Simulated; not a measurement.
# Co5Dy, PBE +U: a self-consistent calculation at fixed positions

Program: an electronic-structure code (development build), plane waves with its own PAW datasets. The cell matches entry 1540135 of the Crystallography Open Database, at 1.009 times its volume per atom.

## Input

Lengths are in Å, energies in eV and positions fractional. Keys for the starting density, mixing and convergence are left out.

```yaml
crystal:
  lattice:
    - [4.93014307, 0.0, 0.0]
    - [-2.46507153, 4.26962825, 0.0]
    - [0.0, 0.0, 4.00147901]
  atoms:
    - { symbol: Co, position: [0.5, 0.0, 0.5], spin: 3.0 }
    - { symbol: Co, position: [0.5, 0.5, 0.5], spin: -3.0 }
    - { symbol: Co, position: [0.0, 0.5, 0.5], spin: 3.0 }
    - { symbol: Dy, position: [0.0, 0.0, 0.0], spin: -5.0 }
    - { symbol: Co, position: [0.3333, 0.6667, 0.0], spin: 3.0 }
    - { symbol: Co, position: [0.6666, 0.3333, 0.0], spin: -3.0 }
kpoints:
  mp_grid: { grid: [4, 4, 5], shift: [0.0, 0.0, 0.5] }
magnetization:
  spin_polarized: true
scf:
  occupations: { method: fermi_dirac }
hamiltonian:
  pseudopotentials: { kind: paw }
  xc: pbe
  hubbard:
    projectors: all-electron-ortho-atomic
    sites: [{ species: Co, l: d, u_eff: 2.23 }]
basis:
  ecutwfc: 420
```

## Result

- Free energy: -36229.2573 eV per cell, -6038.2096 eV per atom (its zero depends on the PAW datasets)
- Energy extrapolated to zero smearing: -36229.1185 eV per cell
- Valence electrons: 105
- k-points at the start of the run: 42 (the crystal's symmetry wasn't imposed)
- Spin: collinear
- Total spin moment of the cell: about -12.5 μB

Electrons near each atom are the smooth valence density's integral over a sphere (radii in Å: Co 1.39, Dy 1.40). The spheres may overlap, only waves up to 11 Å⁻¹ are summed, and the values aren't ionic charges. The spin moments are the program's own, from other spheres that don't overlap.

| Atom | Electrons | Spin moment, μB |
|---|---|---|
| Co 1 | 16.88 | -1.76 |
| Co 2 | 16.87 | -1.77 |
| Co 3 | 16.88 | -1.75 |
| Dy 4 | 17.87 | -4.55 |
| Co 5 | 16.89 | -1.70 |
| Co 6 | 16.89 | -1.70 |

Long-wave Fourier components of the smooth valence density, as its integral over the cell times exp(-iG·r), in electrons:

| h k l | d, Å | Re | Im |
|---|---|---|---|
| 1 0 0 | 4.270 | -13.6 | 0.00 |
| 1 -1 0 | 4.270 | -13.6 | 0.00 |
| 0 1 0 | 4.270 | -13.6 | 0.00 |
| 0 0 1 | 4.002 | 0.82 | 0.00 |
| 1 0 1 | 2.920 | 12.3 | 0.00 |
| 1 0 -1 | 2.920 | 12.3 | 0.00 |
| 1 -1 1 | 2.920 | 12.3 | 0.00 |
| 1 -1 -1 | 2.920 | 12.3 | 0.00 |
| 0 1 1 | 2.920 | 12.3 | 0.00 |
| 0 1 -1 | 2.920 | 12.3 | 0.00 |
| 2 -1 0 | 2.465 | 21.9 | 0.01 |
| 1 1 0 | 2.465 | 21.8 | 0.01 |
| 1 -2 0 | 2.465 | 21.9 | 0.01 |
| 2 0 0 | 2.135 | 29.3 | -0.01 |

This state isn't known to be the ground state. An open f shell has many self-consistent states, and a run often ends in a higher one.
